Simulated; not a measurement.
# Zn4S4H4F4, PBE: a self-consistent calculation at fixed positions

Program: an electronic-structure code (development build), plane waves with its own PAW datasets. The cell is a known structure type with other elements put in, then strained and with its atoms displaced. It was generated, and needn't be a real material.

## Input

Lengths are in Å, energies in eV and positions fractional. Keys for the starting density, mixing and convergence are left out.

```yaml
crystal:
  lattice:
    - [11.213467, -0.030385, -0.122406]
    - [-0.009246, 3.461551, -0.019389]
    - [-0.056446, -0.029381, 5.216543]
  atoms:
    - { symbol: Zn, position: [0.138085, 0.753914, 0.532688] }
    - { symbol: Zn, position: [0.363831, 0.247697, 0.02718] }
    - { symbol: Zn, position: [0.635108, 0.73863, 0.96599] }
    - { symbol: Zn, position: [0.859537, 0.252156, 0.465276] }
    - { symbol: S, position: [0.447059, 0.753068, 0.792841] }
    - { symbol: S, position: [0.049849, 0.248556, 0.28804] }
    - { symbol: S, position: [0.949246, 0.744911, 0.716956] }
    - { symbol: S, position: [0.551307, 0.248291, 0.218774] }
    - { symbol: H, position: [0.938594, 0.754902, 0.901732] }
    - { symbol: H, position: [0.559786, 0.255392, 0.404477] }
    - { symbol: H, position: [0.438597, 0.740476, 0.595833] }
    - { symbol: H, position: [0.059086, 0.251661, 0.104698] }
    - { symbol: F, position: [0.204254, 0.248066, 0.778233] }
    - { symbol: F, position: [0.295549, 0.744316, 0.279555] }
    - { symbol: F, position: [0.703732, 0.255819, 0.726324] }
    - { symbol: F, position: [0.796464, 0.749867, 0.223295] }
kpoints:
  mp_grid: { grid: [2, 5, 4], shift: [0.0, 0.5, 0.5] }
magnetization:
  spin_polarized: false
scf:
  occupations: { method: gaussian, width: 0.174 }
  lower_state_search: "off"
hamiltonian:
  pseudopotentials: { kind: paw }
  xc: pbe
basis:
  ecutwfc: 420
```

## Result

- Free energy: -20170.7699 eV per cell, -1260.6731 eV per atom (its zero depends on the PAW datasets)
- Energy extrapolated to zero smearing: -20170.7699 eV per cell
- Valence electrons: 104
- k-points at the start of the run: 20
- Spin: not polarised

Electrons near each atom are the smooth valence density's integral over a sphere (radii in Å: Zn 1.40, S 1.32, H 0.66, F 0.96). The spheres may overlap, only waves up to 11 Å⁻¹ are summed, and the values aren't ionic charges.

| Atom | Electrons |
|---|---|
| Zn 1 | 11.26 |
| Zn 2 | 11.31 |
| Zn 3 | 11.26 |
| Zn 4 | 11.23 |
| S 5 | 6.04 |
| S 6 | 6.05 |
| S 7 | 6.03 |
| S 8 | 6.06 |
| H 9 | 1.25 |
| H 10 | 1.25 |
| H 11 | 1.16 |
| H 12 | 1.27 |
| F 13 | 6.66 |
| F 14 | 6.65 |
| F 15 | 6.66 |
| F 16 | 6.66 |

Long-wave Fourier components of the smooth valence density, as its integral over the cell times exp(-iG·r), in electrons:

| h k l | d, Å | Re | Im |
|---|---|---|---|
| 1 0 0 | 11.211 | -0.33 | 0.02 |
| 2 0 0 | 5.606 | -10.8 | 0.07 |
| 0 0 1 | 5.215 | 0.20 | 0.24 |
| 1 0 -1 | 4.769 | -26.2 | 0.24 |
| 1 0 1 | 4.690 | -25.3 | -0.37 |
| 2 0 -1 | 3.861 | -9.81 | 0.35 |
| 2 0 1 | 3.777 | 11.4 | 0.13 |
| 3 0 0 | 3.737 | -0.48 | -0.08 |
| 0 1 0 | 3.461 | -0.81 | -0.04 |
| 1 -1 0 | 3.312 | 0.11 | -1.06 |
| 1 1 0 | 3.302 | 0.78 | -0.79 |
| 3 0 -1 | 3.070 | 24.6 | -0.35 |
| 3 0 1 | 3.007 | 24.5 | 0.83 |
| 2 -1 0 | 2.953 | -12.7 | 0.05 |

This state isn't known to be the ground state.
